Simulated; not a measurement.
# CuNiC2O6, r2SCAN: a self-consistent calculation at fixed positions

Program: an electronic-structure code (development build), plane waves with its own PAW datasets. The cell is a known structure type with other elements put in, at an estimated volume. It was generated, and needn't be a real material.

## Input

Lengths are in Å, energies in eV and positions fractional. Keys for the starting density, mixing and convergence are left out.

```yaml
crystal:
  lattice:
    - [2.23196075, 3.8658669, 0.0]
    - [-2.23196075, 3.8658669, 0.0]
    - [0.0, -2.57724493, 4.87197317]
  atoms:
    - { symbol: Cu, position: [0.0, 0.0, 0.0] }
    - { symbol: Ni, position: [0.5, 0.5, 0.5] }
    - { symbol: C, position: [0.2435, 0.2435, 0.7305] }
    - { symbol: C, position: [0.7565, 0.7565, 0.2695] }
    - { symbol: O, position: [0.7618, 0.7662, 0.8367] }
    - { symbol: O, position: [0.3087, 0.7618, 0.8367] }
    - { symbol: O, position: [0.7662, 0.3087, 0.8367] }
    - { symbol: O, position: [0.2382, 0.2338, 0.1633] }
    - { symbol: O, position: [0.6913, 0.2382, 0.1633] }
    - { symbol: O, position: [0.2338, 0.6913, 0.1633] }
kpoints:
  mp_grid: { grid: [5, 5, 4], shift: [0.0, 0.0, 0.5] }
magnetization:
  spin_polarized: false
scf:
  occupations: { method: fermi_dirac }
  lower_state_search: "off"
hamiltonian:
  pseudopotentials: { kind: paw }
  xc: r2scan
basis:
  ecutwfc: 500
```

## Result

- Free energy: -16353.0057 eV per cell, -1635.3006 eV per atom (its zero depends on the PAW datasets)
- Energy extrapolated to zero smearing: -16352.8987 eV per cell
- Valence electrons: 81
- k-points at the start of the run: 50
- Spin: not polarised

Electrons near each atom are the smooth valence density's integral over a sphere (radii in Å: Cu 1.40, Ni 1.38, C 1.06, O 0.95). The spheres may overlap, only waves up to 11 Å⁻¹ are summed, and the values aren't ionic charges.

| Atom | Electrons |
|---|---|
| Cu 1 | 24.85 |
| Ni 2 | 17.83 |
| C 3 | 2.87 |
| C 4 | 2.87 |
| O 5 | 5.73 |
| O 6 | 5.73 |
| O 7 | 5.73 |
| O 8 | 5.73 |
| O 9 | 5.73 |
| O 10 | 5.73 |

Long-wave Fourier components of the smooth valence density, as its integral over the cell times exp(-iG·r), in electrons:

| h k l | d, Å | Re | Im |
|---|---|---|---|
| 0 0 1 | 4.872 | 16.7 | 0.00 |
| 0 1 0 | 3.737 | -0.72 | 0.00 |
| 1 0 0 | 3.737 | -0.72 | 0.00 |
| 1 1 -1 | 3.737 | -0.72 | 0.00 |
| 1 1 0 | 3.417 | 32.2 | 0.00 |
| 0 1 -1 | 3.417 | 32.2 | 0.00 |
| 1 0 -1 | 3.417 | 32.2 | 0.00 |
| 0 1 1 | 2.655 | 21.3 | 0.00 |
| 1 0 1 | 2.655 | 21.3 | 0.00 |
| 1 1 -2 | 2.655 | 21.3 | 0.00 |
| 0 0 2 | 2.436 | 11.6 | 0.00 |
| 0 1 -2 | 2.332 | 8.60 | 0.00 |
| 1 0 -2 | 2.332 | 8.60 | 0.00 |
| 1 1 1 | 2.332 | 8.60 | 0.00 |

This state isn't known to be the ground state.
